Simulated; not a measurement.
# Al2O4H2, LC-ωPBE: a self-consistent calculation at fixed positions

Program: an electronic-structure code (development build), plane waves with its own PAW datasets. The cell matches entry 2211226 of the Crystallography Open Database, at 0.976 times its volume per atom.

## Input

Lengths are in Å, energies in eV and positions fractional. Keys for the starting density, mixing and convergence are left out.

```yaml
crystal:
  lattice:
    - [4.67450396, 0.0, 0.0]
    - [0.0, 4.18779137, 0.0]
    - [0.0, 0.0, 2.80849134]
  atoms:
    - { symbol: Al, position: [0.0, 0.27452, 0.0] }
    - { symbol: Al, position: [0.5, 0.72548, 0.5] }
    - { symbol: O, position: [0.342, 0.4985, 0.0] }
    - { symbol: O, position: [0.842, 0.5015, 0.5] }
    - { symbol: O, position: [0.64559, 0.99916, 0.0] }
    - { symbol: O, position: [0.14559, 0.00084, 0.5] }
    - { symbol: H, position: [0.547, 0.157, 0.0] }
    - { symbol: H, position: [0.047, 0.843, 0.5] }
kpoints:
  mp_grid: { grid: [3, 3, 4], shift: [0, 0, 0] }
magnetization:
  spin_polarized: false
scf:
  occupations: { method: fermi_dirac }
hamiltonian:
  pseudopotentials: { kind: paw }
  xc: lc_wpbe
basis:
  ecutwfc: 420
```

## Result

The hybrid ran on the mesh above. Its free energy and density were then corrected to a 4×4×6 mesh, by adding the change that a PBE run showed between the two meshes.

- Free energy: -3389.5175 eV per cell, -423.6897 eV per atom (its zero depends on the PAW datasets)
- Valence electrons: 32
- k-points at the start of the run: 12
- Spin: not polarised

Electrons near each atom are the smooth valence density's integral over a sphere (radii in Å: Al 1.40, O 0.95, H 0.66). The spheres may overlap, only waves up to 11 Å⁻¹ are summed, and the values aren't ionic charges.

| Atom | Electrons |
|---|---|
| Al 1 | 3.92 |
| Al 2 | 3.92 |
| O 3 | 5.93 |
| O 4 | 5.93 |
| O 5 | 6.18 |
| O 6 | 6.18 |
| H 7 | 1.63 |
| H 8 | 1.63 |

Long-wave Fourier components of the smooth valence density, as its integral over the cell times exp(-iG·r), in electrons:

| h k l | d, Å | Re | Im |
|---|---|---|---|
| 0 1 0 | 4.188 | 0.17 | 0.00 |
| 1 1 0 | 3.119 | 0.19 | -0.15 |
| 1 -1 0 | 3.119 | -0.19 | 0.15 |
| 1 0 1 | 2.407 | -9.58 | -0.16 |
| 1 0 -1 | 2.407 | -9.58 | -0.16 |
| 2 0 0 | 2.337 | -4.10 | -0.88 |
| 0 1 1 | 2.333 | 0.00 | -0.82 |
| 0 1 -1 | 2.333 | 0.00 | -0.82 |
| 0 2 0 | 2.094 | 13.1 | 0.00 |
| 1 1 1 | 2.087 | -0.87 | 10.9 |
| 1 1 -1 | 2.087 | -0.87 | 10.9 |
| 1 -1 1 | 2.087 | -0.87 | 10.9 |
| 1 -1 -1 | 2.087 | -0.87 | 10.9 |
| 2 1 0 | 2.041 | 1.26 | -12.3 |

This state isn't known to be the ground state.
